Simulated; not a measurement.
# Li4O8W2, LDA: a self-consistent calculation at fixed positions

Program: an electronic-structure code (development build), plane waves with its own PAW datasets. The cell is a slab in vacuum. It was generated, and needn't be a real material.

## Input

Lengths are in Å, energies in eV and positions fractional. Keys for the starting density, mixing and convergence are left out.

```yaml
crystal:
  lattice:
    - [5.990916, 0.0, 0.0]
    - [0.173579, 5.007559, 0.0]
    - [0.0, 0.0, 14.550484]
  atoms:
    - { symbol: Li, position: [0.389869, 0.795881, 0.050368] }
    - { symbol: Li, position: [0.375461, 0.69001, 0.284879] }
    - { symbol: Li, position: [0.098646, 0.198146, 0.27971] }
    - { symbol: Li, position: [0.11997, 0.283902, 0.053952] }
    - { symbol: O, position: [0.133796, 0.610951, 0.079033] }
    - { symbol: O, position: [0.100294, 0.879975, 0.259877] }
    - { symbol: O, position: [0.356262, 0.401108, 0.264042] }
    - { symbol: O, position: [0.379358, 0.150171, 0.075402] }
    - { symbol: O, position: [0.822627, 0.46174, 0.248907] }
    - { symbol: O, position: [0.832844, 0.07806, 0.091168] }
    - { symbol: O, position: [0.652687, 0.541748, 0.09312] }
    - { symbol: O, position: [0.663693, 0.945846, 0.245238] }
    - { symbol: W, position: [0.924858, 0.772815, 0.171661], spin: 1.0 }
    - { symbol: W, position: [0.572174, 0.278549, 0.172311], spin: 1.0 }
kpoints:
  mp_grid: { grid: [3, 4, 1], shift: [0.0, 0.0, 0.0] }
magnetization:
  spin_polarized: true
scf:
  occupations: { method: fermi_dirac }
hamiltonian:
  pseudopotentials: { kind: paw }
  xc: lda
basis:
  ecutwfc: 420
```

## Result

- Free energy: -25514.9858 eV per cell, -1822.4990 eV per atom (its zero depends on the PAW datasets)
- Energy extrapolated to zero smearing: -25514.9858 eV per cell
- Valence electrons: 88
- k-points at the start of the run: 7
- Spin: collinear, with every site's spin moment under 0.01 μB

Electrons near each atom are the smooth valence density's integral over a sphere (radii in Å: Li 1.40, O 0.95, W 1.40). The spheres may overlap, only waves up to 11 Å⁻¹ are summed, and the values aren't ionic charges.

| Atom | Electrons |
|---|---|
| Li 1 | 3.58 |
| Li 2 | 4.80 |
| Li 3 | 4.20 |
| Li 4 | 4.47 |
| O 5 | 5.64 |
| O 6 | 5.83 |
| O 7 | 5.74 |
| O 8 | 5.68 |
| O 9 | 5.64 |
| O 10 | 5.63 |
| O 11 | 5.71 |
| O 12 | 5.65 |
| W 13 | 13.09 |
| W 14 | 13.03 |

Long-wave Fourier components of the smooth valence density, as its integral over the cell times exp(-iG·r), in electrons:

| h k l | d, Å | Re | Im |
|---|---|---|---|
| 0 0 1 | 14.550 | 36.9 | -67.2 |
| 0 0 2 | 7.275 | -25.9 | -40.2 |
| 1 0 0 | 5.987 | -0.10 | 7.33 |
| 1 0 1 | 5.537 | 7.29 | 3.31 |
| 1 0 -1 | 5.537 | -8.89 | 4.15 |
| 0 1 0 | 5.008 | -2.49 | -1.11 |
| 0 0 3 | 4.850 | -13.9 | 1.87 |
| 0 1 1 | 4.735 | -0.87 | 0.11 |
| 0 1 -1 | 4.735 | -0.86 | -3.67 |
| 1 0 2 | 4.623 | 8.64 | -6.77 |
| 1 0 -2 | 4.623 | -11.2 | -8.09 |
| 0 1 2 | 4.125 | -1.00 | -1.15 |
| 0 1 -2 | 4.125 | 2.09 | -2.92 |
| 1 1 0 | 3.908 | 3.89 | 18.1 |

This state isn't known to be the ground state.
